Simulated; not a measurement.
# Cl8Ag2Au2Br, PBE: a self-consistent calculation at fixed positions

Program: an electronic-structure code (development build), plane waves with its own PAW datasets. The cell is a crystal's, with a point defect. It was generated, and needn't be a real material.

## Input

Lengths are in Å, energies in eV and positions fractional. Keys for the starting density, mixing and convergence are left out.

```yaml
crystal:
  lattice:
    - [0.020662, 4.155313, 0.025888]
    - [3.238806, -2.027411, 5.692796]
    - [10.236523, 2.094031, -5.413023]
  atoms:
    - { symbol: Cl, position: [0.341808, 0.143011, 0.144684] }
    - { symbol: Cl, position: [0.830261, 0.374108, 0.354246] }
    - { symbol: Cl, position: [0.731215, 0.895453, 0.857468] }
    - { symbol: Cl, position: [0.205165, 0.598939, 0.642554] }
    - { symbol: Cl, position: [0.222623, 0.327758, 0.916363] }
    - { symbol: Cl, position: [0.348523, 0.181631, 0.588261] }
    - { symbol: Cl, position: [0.791816, 0.66959, 0.10538] }
    - { symbol: Cl, position: [0.64626, 0.819186, 0.397744] }
    - { symbol: Ag, position: [0.680021, 0.267459, 0.741286] }
    - { symbol: Ag, position: [0.271808, 0.761688, 0.243842] }
    - { symbol: Au, position: [0.041309, 0.98655, 0.989918] }
    - { symbol: Au, position: [0.468761, 0.476416, 0.510012] }
    - { symbol: Br, position: [0.106057, 0.663485, 0.850049] }
kpoints:
  mp_grid: { grid: [5, 3, 2], shift: [0.0, 0.0, 0.0] }
magnetization:
  spin_polarized: false
scf:
  occupations: { method: fermi_dirac }
  lower_state_search: "off"
hamiltonian:
  pseudopotentials: { kind: paw }
  xc: pbe
basis:
  ecutwfc: 420
```

## Result

- Free energy: -52898.4380 eV per cell, -4069.1106 eV per atom (its zero depends on the PAW datasets)
- Energy extrapolated to zero smearing: -52898.3499 eV per cell
- Valence electrons: 139
- k-points at the start of the run: 16
- Spin: not polarised

Electrons near each atom are the smooth valence density's integral over a sphere (radii in Å: Cl 1.28, Ag 1.40, Au 1.40, Br 1.40). The spheres may overlap, only waves up to 11 Å⁻¹ are summed, and the values aren't ionic charges.

| Atom | Electrons |
|---|---|
| Cl 1 | 6.14 |
| Cl 2 | 6.18 |
| Cl 3 | 6.40 |
| Cl 4 | 6.57 |
| Cl 5 | 6.20 |
| Cl 6 | 6.42 |
| Cl 7 | 6.18 |
| Cl 8 | 6.13 |
| Ag 9 | 17.91 |
| Ag 10 | 17.84 |
| Au 11 | 18.00 |
| Au 12 | 18.29 |
| Br 13 | 6.09 |

Long-wave Fourier components of the smooth valence density, as its integral over the cell times exp(-iG·r), in electrons:

| h k l | d, Å | Re | Im |
|---|---|---|---|
| 0 0 1 | 11.571 | 3.63 | 6.06 |
| 0 1 0 | 6.562 | -4.76 | 1.93 |
| 0 0 2 | 5.786 | 0.48 | 1.83 |
| 0 1 1 | 5.783 | 61.8 | 2.85 |
| 0 1 -1 | 5.637 | 3.69 | 12.5 |
| 0 1 2 | 4.405 | -4.12 | -0.05 |
| 0 1 -2 | 4.277 | 6.67 | -6.83 |
| 1 0 1 | 3.929 | 15.2 | -3.98 |
| 1 0 0 | 3.914 | -8.27 | -9.81 |
| 1 -1 0 | 3.892 | 3.18 | -11.4 |
| 1 -1 1 | 3.883 | 7.96 | -5.03 |
| 0 0 3 | 3.857 | -2.87 | 7.52 |
| 1 0 2 | 3.553 | -5.81 | 2.98 |
| 1 -1 -1 | 3.521 | 4.42 | -8.50 |

This state isn't known to be the ground state.
